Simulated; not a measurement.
# K4Ni2O4, r2SCAN +U: a self-consistent calculation at fixed positions

Program: an electronic-structure code (development build), plane waves with its own PAW datasets. The cell matches entry 1530497 of the Crystallography Open Database, at 1.026 times its volume per atom.

## Input

Lengths are in Å, energies in eV and positions fractional. Keys for the starting density, mixing and convergence are left out.

```yaml
crystal:
  lattice:
    - [0.0, 0.0, 12.94746308]
    - [3.9863793, 0.0, 0.0]
    - [0.0, 3.9863793, 0.0]
  atoms:
    - { symbol: K, position: [0.1574, 0.5, 0.5] }
    - { symbol: K, position: [0.6574, 0.0, 0.0] }
    - { symbol: K, position: [0.3426, 0.0, 0.0] }
    - { symbol: K, position: [0.8426, 0.5, 0.5] }
    - { symbol: Ni, position: [0.0, 0.0, 0.0], spin: -5.0 }
    - { symbol: Ni, position: [0.5, 0.5, 0.5], spin: 0.13 }
    - { symbol: O, position: [0.3686, 0.5, 0.5] }
    - { symbol: O, position: [0.8686, 0.0, 0.0] }
    - { symbol: O, position: [0.1314, 0.0, 0.0] }
    - { symbol: O, position: [0.6314, 0.5, 0.5] }
kpoints:
  mp_grid: { grid: [2, 5, 5], shift: [0.5, 0.0, 0.0] }
magnetization:
  spin_polarized: true
scf:
  occupations: { method: cold, width: 0.029 }
hamiltonian:
  pseudopotentials: { kind: paw }
  xc: r2scan
  hubbard:
    projectors: all-electron-ortho-atomic
    sites:
      - { species: Ni, l: d, u_eff: 1.98 }
      - { species: O, l: p, u_eff: 1.82 }
basis:
  ecutwfc: 500
```

## Result

- Free energy: -20133.8847 eV per cell, -2013.3885 eV per atom (its zero depends on the PAW datasets)
- Valence electrons: 96
- Spin: collinear
- Total spin moment of the cell: about 0.0 μB

Electrons near each atom are the smooth valence density's integral over a sphere (radii in Å: K 1.40, Ni 1.38, O 0.95). The spheres may overlap, only waves up to 11 Å⁻¹ are summed, and the values aren't ionic charges. The spin moments are the program's own, from other spheres that don't overlap.

| Atom | Electrons | Spin moment, μB |
|---|---|---|
| K 1 | 7.85 | 0.00 |
| K 2 | 7.85 | 0.00 |
| K 3 | 7.85 | 0.00 |
| K 4 | 7.85 | 0.00 |
| Ni 5 | 18.51 | -1.38 |
| Ni 6 | 18.51 | 1.38 |
| O 7 | 5.69 | 0.26 |
| O 8 | 5.69 | -0.26 |
| O 9 | 5.69 | -0.26 |
| O 10 | 5.69 | 0.26 |

Long-wave Fourier components of the smooth valence density, as its integral over the cell times exp(-iG·r), in electrons:

| h k l | d, Å | Re | Im |
|---|---|---|---|
| 2 0 0 | 6.474 | 19.4 | 0.00 |
| 1 0 1 | 3.810 | 30.3 | 0.00 |
| 1 0 -1 | 3.810 | 30.3 | 0.00 |
| 1 1 0 | 3.810 | 30.3 | 0.00 |
| 1 -1 0 | 3.810 | 30.3 | 0.00 |
| 4 0 0 | 3.237 | -6.14 | 0.00 |
| 3 0 1 | 2.928 | 31.9 | 0.00 |
| 3 0 -1 | 2.928 | 31.9 | 0.00 |
| 3 1 0 | 2.928 | 31.9 | 0.00 |
| 3 -1 0 | 2.928 | 31.9 | 0.00 |
| 0 1 1 | 2.819 | 62.4 | 0.00 |
| 0 1 -1 | 2.819 | 62.4 | 0.00 |
| 2 1 1 | 2.584 | 16.5 | 0.00 |
| 2 1 -1 | 2.584 | 16.5 | 0.00 |

This state isn't known to be the ground state.
